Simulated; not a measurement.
# H2Br2, r2SCAN: a self-consistent calculation at fixed positions

Program: an electronic-structure code (development build), plane waves with its own PAW datasets. The cell is a known structure type with other elements put in, at an estimated volume, with no exact symmetry. It was generated, and needn't be a real material.

## Input

Lengths are in Å, energies in eV and positions fractional. Keys for the starting density, mixing and convergence are left out.

```yaml
crystal:
  lattice:
    - [-2.76481102, 0.02522203, 2.79717066]
    - [2.95290576, -0.08297962, 2.98526641]
    - [-0.10820066, 5.62155142, -0.05775759]
  atoms:
    - { symbol: H, position: [0.980265, 0.983437, 0.026606] }
    - { symbol: H, position: [0.519983, 0.51775, 0.516382] }
    - { symbol: Br, position: [0.970067, 0.987511, 0.517062] }
    - { symbol: Br, position: [0.47745, 0.504403, 0.005697] }
kpoints:
  mp_grid: { grid: [5, 4, 3], shift: [0.5, 0.5, 0.0] }
magnetization:
  spin_polarized: false
scf:
  occupations: { method: fermi_dirac }
  lower_state_search: "off"
hamiltonian:
  pseudopotentials: { kind: paw }
  xc: r2scan
basis:
  ecutwfc: 500
```

## Result

- Free energy: -5612.6495 eV per cell, -1403.1624 eV per atom (its zero depends on the PAW datasets)
- Energy extrapolated to zero smearing: -5612.6290 eV per cell
- Valence electrons: 16
- k-points at the start of the run: 30
- Spin: not polarised

Electrons near each atom are the smooth valence density's integral over a sphere (radii in Å: H 0.66, Br 1.40). The spheres may overlap, only waves up to 11 Å⁻¹ are summed, and the values aren't ionic charges.

| Atom | Electrons |
|---|---|
| H 1 | 0.32 |
| H 2 | 0.32 |
| Br 3 | 5.80 |
| Br 4 | 5.80 |

Long-wave Fourier components of the smooth valence density, as its integral over the cell times exp(-iG·r), in electrons:

| h k l | d, Å | Re | Im |
|---|---|---|---|
| 0 0 1 | 5.618 | 0.03 | 0.34 |
| 0 1 0 | 4.196 | -0.01 | 0.63 |
| 1 0 0 | 3.933 | -0.04 | 0.36 |
| 0 1 -1 | 3.429 | -5.90 | -0.53 |
| 0 1 1 | 3.298 | -5.59 | 0.15 |
| 1 0 1 | 3.242 | -5.40 | -0.77 |
| 1 0 -1 | 3.202 | -5.14 | -1.35 |
| 1 1 0 | 2.886 | 5.85 | 0.95 |
| 1 -1 0 | 2.853 | 5.78 | 0.68 |
| 0 0 2 | 2.809 | 5.57 | -0.92 |
| 1 1 -1 | 2.587 | 0.08 | -0.23 |
| 1 -1 1 | 2.583 | -0.01 | 0.25 |
| 1 1 1 | 2.548 | 0.03 | 0.01 |
| 0 1 -2 | 2.379 | -0.10 | 0.52 |

This state isn't known to be the ground state.
